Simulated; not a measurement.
# Bi6Hf10, PBE: a self-consistent calculation at fixed positions

Program: an electronic-structure code (development build), plane waves with its own PAW datasets. The cell is a known structure type with other elements put in, then strained and with its atoms displaced. It was generated, and needn't be a real material.

## Input

Lengths are in Å, energies in eV and positions fractional. Keys for the starting density, mixing and convergence are left out.

```yaml
crystal:
  lattice:
    - [8.346218, -0.002396, -0.042319]
    - [-4.175184, 7.28929, 0.020086]
    - [-0.032444, -0.00095, 6.417381]
  atoms:
    - { symbol: Bi, position: [0.573363, 0.009446, 0.246695] }
    - { symbol: Bi, position: [0.635764, 0.599784, 0.760727] }
    - { symbol: Bi, position: [0.985232, 0.629696, 0.238169] }
    - { symbol: Bi, position: [0.364927, 0.027247, 0.754923] }
    - { symbol: Bi, position: [0.391961, 0.42964, 0.289111] }
    - { symbol: Bi, position: [0.005111, 0.361124, 0.782308] }
    - { symbol: Hf, position: [0.375458, 0.669863, 0.984148] }
    - { symbol: Hf, position: [0.630507, 0.320064, 0.488307] }
    - { symbol: Hf, position: [0.659256, 0.312309, 0.96254] }
    - { symbol: Hf, position: [0.350072, 0.648552, 0.505027] }
    - { symbol: Hf, position: [0.242026, 0.011007, 0.240693] }
    - { symbol: Hf, position: [0.278507, 0.285057, 0.783093] }
    - { symbol: Hf, position: [0.020457, 0.281282, 0.250318] }
    - { symbol: Hf, position: [0.742555, 0.034099, 0.722397] }
    - { symbol: Hf, position: [0.736823, 0.743171, 0.229066] }
    - { symbol: Hf, position: [0.004825, 0.803475, 0.725972] }
kpoints:
  mp_grid: { grid: [3, 3, 3], shift: [0.0, 0.5, 0.5] }
magnetization:
  spin_polarized: false
scf:
  occupations: { method: fermi_dirac }
  lower_state_search: "off"
hamiltonian:
  pseudopotentials: { kind: paw }
  xc: pbe
basis:
  ecutwfc: 420
```

## Result

- Free energy: -231585.3717 eV per cell, -14474.0857 eV per atom (its zero depends on the PAW datasets)
- Energy extrapolated to zero smearing: -231585.1077 eV per cell
- Valence electrons: 350
- k-points at the start of the run: 14
- Spin: not polarised

Electrons near each atom are the smooth valence density's integral over a sphere (radii in Å: Bi 1.40, Hf 1.40). The spheres may overlap, only waves up to 11 Å⁻¹ are summed, and the values aren't ionic charges.

| Atom | Electrons |
|---|---|
| Bi 1 | 13.13 |
| Bi 2 | 13.25 |
| Bi 3 | 13.08 |
| Bi 4 | 13.28 |
| Bi 5 | 13.38 |
| Bi 6 | 13.22 |
| Hf 7 | 24.02 |
| Hf 8 | 24.07 |
| Hf 9 | 24.14 |
| Hf 10 | 24.14 |
| Hf 11 | 23.88 |
| Hf 12 | 24.15 |
| Hf 13 | 23.84 |
| Hf 14 | 23.94 |
| Hf 15 | 23.95 |
| Hf 16 | 23.90 |

Long-wave Fourier components of the smooth valence density, as its integral over the cell times exp(-iG·r), in electrons:

| h k l | d, Å | Re | Im |
|---|---|---|---|
| 0 1 0 | 7.288 | -14.9 | -12.2 |
| 1 -1 0 | 7.245 | 4.17 | 0.39 |
| 1 0 0 | 7.241 | -32.1 | -3.67 |
| 0 0 1 | 6.417 | 2.94 | 6.12 |
| 1 -1 -1 | 4.824 | -1.68 | 0.09 |
| 1 0 -1 | 4.824 | 5.33 | 4.09 |
| 0 1 -1 | 4.817 | -11.9 | -7.38 |
| 0 1 1 | 4.816 | 10.9 | 3.53 |
| 1 -1 1 | 4.783 | 1.12 | 2.84 |
| 1 0 1 | 4.781 | -3.23 | -4.20 |
| 1 -2 0 | 4.200 | -4.16 | -43.4 |
| 1 1 0 | 4.198 | 18.4 | 6.10 |
| 2 -1 0 | 4.173 | 19.8 | -16.5 |
| 0 2 0 | 3.644 | -50.3 | 2.86 |

This state isn't known to be the ground state.
